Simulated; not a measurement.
# ZnSn2Te4IrS2, r2SCAN: a self-consistent calculation at fixed positions

Program: an electronic-structure code (development build), plane waves with its own PAW datasets. The cell is a stack of two films. It was generated, and needn't be a real material.

## Input

Lengths are in Å, energies in eV and positions fractional. Keys for the starting density, mixing and convergence are left out.

```yaml
crystal:
  lattice:
    - [6.738098, 0.08494, 0.125071]
    - [2.37005, 5.642374, -0.081224]
    - [0.162599, -0.192062, 8.554573]
  atoms:
    - { symbol: Zn, position: [0.848519, 0.087127, 0.334583] }
    - { symbol: Sn, position: [0.449552, 0.788235, 0.487541] }
    - { symbol: Sn, position: [0.098395, 0.459022, 0.665109] }
    - { symbol: Te, position: [0.745756, 0.463681, 0.62765] }
    - { symbol: Te, position: [0.186839, 0.655881, 0.395915] }
    - { symbol: Te, position: [0.524301, 0.008166, 0.212585] }
    - { symbol: Te, position: [0.974026, 0.357591, 0.041448] }
    - { symbol: Ir, position: [0.72402, 0.927629, 0.878924] }
    - { symbol: S, position: [0.124272, 0.682669, 0.852894] }
    - { symbol: S, position: [0.277674, 0.172166, 0.8469] }
kpoints:
  mp_grid: { grid: [3, 3, 2], shift: [0.0, 0.0, 0.0] }
magnetization:
  spin_polarized: false
scf:
  occupations: { method: fermi_dirac, width: 0.1275 }
  lower_state_search: "off"
hamiltonian:
  pseudopotentials: { kind: paw }
  xc: r2scan
basis:
  ecutwfc: 500
```

## Result

- Free energy: -57134.4346 eV per cell, -5713.4435 eV per atom (its zero depends on the PAW datasets)
- Energy extrapolated to zero smearing: -57134.2358 eV per cell
- Valence electrons: 133
- k-points at the start of the run: 10
- Spin: not polarised

Electrons near each atom are the smooth valence density's integral over a sphere (radii in Å: Zn 1.40, Sn 1.40, Te 1.40, Ir 1.40, S 1.32). The spheres may overlap, only waves up to 11 Å⁻¹ are summed, and the values aren't ionic charges.

| Atom | Electrons |
|---|---|
| Zn 1 | 10.92 |
| Sn 2 | 12.50 |
| Sn 3 | 12.79 |
| Te 4 | 14.35 |
| Te 5 | 14.32 |
| Te 6 | 14.02 |
| Te 7 | 13.95 |
| Ir 8 | 15.51 |
| S 9 | 5.49 |
| S 10 | 5.33 |

Long-wave Fourier components of the smooth valence density, as its integral over the cell times exp(-iG·r), in electrons:

| h k l | d, Å | Re | Im |
|---|---|---|---|
| 0 0 1 | 8.544 | -11.4 | 3.42 |
| 1 0 0 | 6.173 | 9.75 | 9.89 |
| 0 1 0 | 5.608 | -1.56 | 6.31 |
| 1 1 0 | 5.350 | -19.9 | 0.77 |
| 1 0 1 | 5.132 | 3.48 | 20.8 |
| 1 0 -1 | 4.884 | 13.1 | 1.36 |
| 0 1 -1 | 4.788 | 17.0 | 4.95 |
| 0 1 1 | 4.594 | 15.9 | -39.9 |
| 1 1 1 | 4.539 | -19.0 | -5.80 |
| 1 1 -1 | 4.530 | -27.8 | 18.9 |
| 0 0 2 | 4.272 | 0.95 | 9.95 |
| 1 0 2 | 3.602 | 9.41 | -3.99 |
| 1 -1 0 | 3.510 | -38.2 | 31.4 |
| 0 1 -2 | 3.475 | 6.19 | -19.7 |

This state isn't known to be the ground state.
